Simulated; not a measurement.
# N4P2Li2, a composed functional: a self-consistent calculation at fixed positions

Program: an electronic-structure code (development build), plane waves with its own PAW datasets. The cell is strained, with displaced atoms. It was generated, and needn't be a real material.

## Input

Lengths are in Å, energies in eV and positions fractional. Keys for the starting density, mixing and convergence are left out.

```yaml
crystal:
  lattice:
    - [-0.008643, 4.490834, -0.048775]
    - [4.563705, -0.008643, -0.008929]
    - [2.284477, 2.279039, -3.558543]
  atoms:
    - { symbol: "N", position: [0.390615, 0.331999, 0.727604] }
    - { symbol: "N", position: [0.661359, 0.08121, 0.303947] }
    - { symbol: "N", position: [0.831005, 0.954657, 0.747598] }
    - { symbol: "N", position: [0.040226, 0.654325, 0.213241] }
    - { symbol: P, position: [0.972179, 0.003375, 0.011093] }
    - { symbol: P, position: [0.764482, 0.276942, 0.476955] }
    - { symbol: Li, position: [0.514044, 0.539321, 0.950119] }
    - { symbol: Li, position: [0.244423, 0.748322, 0.502661] }
kpoints:
  mp_grid: { grid: [5, 5, 5], shift: [0.5, 0.5, 0.0] }
magnetization:
  spin_polarized: false
scf:
  occupations: { method: fermi_dirac, width: 0.0304 }
  lower_state_search: "off"
hamiltonian:
  pseudopotentials: { kind: paw }
  xc:
    exchange: { pbe: { weight: 1.0, kappa: 1.109, mu: 0.1421 } }
    correlation: pbe
basis:
  ecutwfc: 420
```

## Result

- Free energy: -3413.0321 eV per cell, -426.6290 eV per atom (its zero depends on the PAW datasets)
- Energy extrapolated to zero smearing: -3413.0321 eV per cell
- Valence electrons: 36
- k-points at the start of the run: 63
- Spin: not polarised

Electrons near each atom are the smooth valence density's integral over a sphere (radii in Å: N 1.02, P 1.39, Li 1.40). The spheres may overlap, only waves up to 11 Å⁻¹ are summed, and the values aren't ionic charges.

| Atom | Electrons |
|---|---|
| N 1 | 5.23 |
| N 2 | 5.34 |
| N 3 | 5.31 |
| N 4 | 5.51 |
| P 5 | 7.38 |
| P 6 | 8.09 |
| Li 7 | 3.64 |
| Li 8 | 3.57 |

Long-wave Fourier components of the smooth valence density, as the integral over the cell of the density times exp(-iG·r), in electrons:

| h k l | d, Å | Re | Im |
|---|---|---|---|
| 0 1 1 | 3.839 | 2.56 | 2.60 |
| 1 0 1 | 3.826 | 3.68 | -4.51 |
| 0 1 0 | 3.825 | 3.05 | -0.76 |
| 1 0 0 | 3.752 | 0.99 | 4.13 |
| 0 0 1 | 3.529 | -1.11 | 0.53 |
| 1 -1 0 | 3.207 | 0.01 | 1.10 |
| 1 1 1 | 3.194 | -0.51 | 0.88 |
| 1 1 2 | 2.390 | 6.02 | -9.02 |
| 1 -1 1 | 2.388 | 3.08 | 9.26 |
| 1 -1 -1 | 2.359 | 6.24 | -9.63 |
| 1 1 0 | 2.347 | 3.86 | 10.2 |
| 0 2 1 | 2.282 | -4.12 | -0.15 |
| 2 0 1 | 2.245 | -2.66 | -1.45 |
| 1 0 2 | 2.103 | -3.33 | -4.93 |

This state isn't known to be the ground state.
